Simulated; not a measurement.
# Os2B4, a composed functional: a self-consistent calculation at fixed positions

Program: an electronic-structure code (development build), plane waves with its own PAW datasets. The cell matches entry 1510804 of the Crystallography Open Database, at 0.995 times its volume per atom.

## Input

Lengths are in Å, energies in eV and positions fractional. Keys for the starting density, mixing and convergence are left out.

```yaml
crystal:
  lattice:
    - [4.676533, 0.0, 0.0]
    - [0.0, 2.867421, 0.0]
    - [0.0, 0.0, 4.069502]
  atoms:
    - { symbol: Os, position: [0.0, 0.0, 0.1535] }
    - { symbol: Os, position: [0.5, 0.5, 0.8465] }
    - { symbol: B, position: [0.808, 0.0, 0.632] }
    - { symbol: B, position: [0.192, 0.0, 0.632] }
    - { symbol: B, position: [0.308, 0.5, 0.368] }
    - { symbol: B, position: [0.692, 0.5, 0.368] }
kpoints:
  mp_grid: { grid: [4, 6, 5], shift: [0.5, 0.0, 0.0] }
magnetization:
  spin_polarized: false
scf:
  occupations: { method: fermi_dirac }
  lower_state_search: "off"
hamiltonian:
  pseudopotentials: { kind: paw }
  xc: { exchange: { pbe: 0.21, rpw86: 0.79 }, correlation: pbesol }
basis:
  ecutwfc: 420
```

## Result

- Free energy: -23553.4816 eV per cell, -3925.5803 eV per atom (its zero depends on the PAW datasets)
- Energy extrapolated to zero smearing: -23553.4595 eV per cell
- Valence electrons: 44
- k-points at the start of the run: 24
- Spin: not polarised

Electrons near each atom are the smooth valence density's integral over a sphere (radii in Å: Os 1.40, B 1.15). The spheres may overlap, only waves up to 11 Å⁻¹ are summed, and the values aren't ionic charges.

| Atom | Electrons |
|---|---|
| Os 1 | 15.41 |
| Os 2 | 15.41 |
| B 3 | 3.47 |
| B 4 | 3.47 |
| B 5 | 3.47 |
| B 6 | 3.47 |

Long-wave Fourier components of the smooth valence density, as its integral over the cell times exp(-iG·r), in electrons:

| h k l | d, Å | Re | Im |
|---|---|---|---|
| 0 0 1 | 4.069 | 7.80 | 0.00 |
| 1 0 1 | 3.070 | 0.00 | -13.8 |
| 1 0 -1 | 3.070 | 0.00 | 13.8 |
| 1 1 0 | 2.445 | 15.6 | 0.00 |
| 1 -1 0 | 2.445 | 15.6 | 0.00 |
| 0 1 1 | 2.344 | 0.00 | -8.41 |
| 0 1 -1 | 2.344 | 0.00 | 8.41 |
| 2 0 0 | 2.338 | 10.7 | 0.00 |
| 1 1 1 | 2.095 | 5.59 | 0.00 |
| 1 1 -1 | 2.095 | 5.59 | 0.00 |
| 1 -1 1 | 2.095 | 5.59 | 0.00 |
| 1 -1 -1 | 2.095 | 5.59 | 0.00 |
| 0 0 2 | 2.035 | -4.12 | 0.00 |
| 2 0 1 | 2.027 | 7.05 | 0.00 |

This state isn't known to be the ground state.
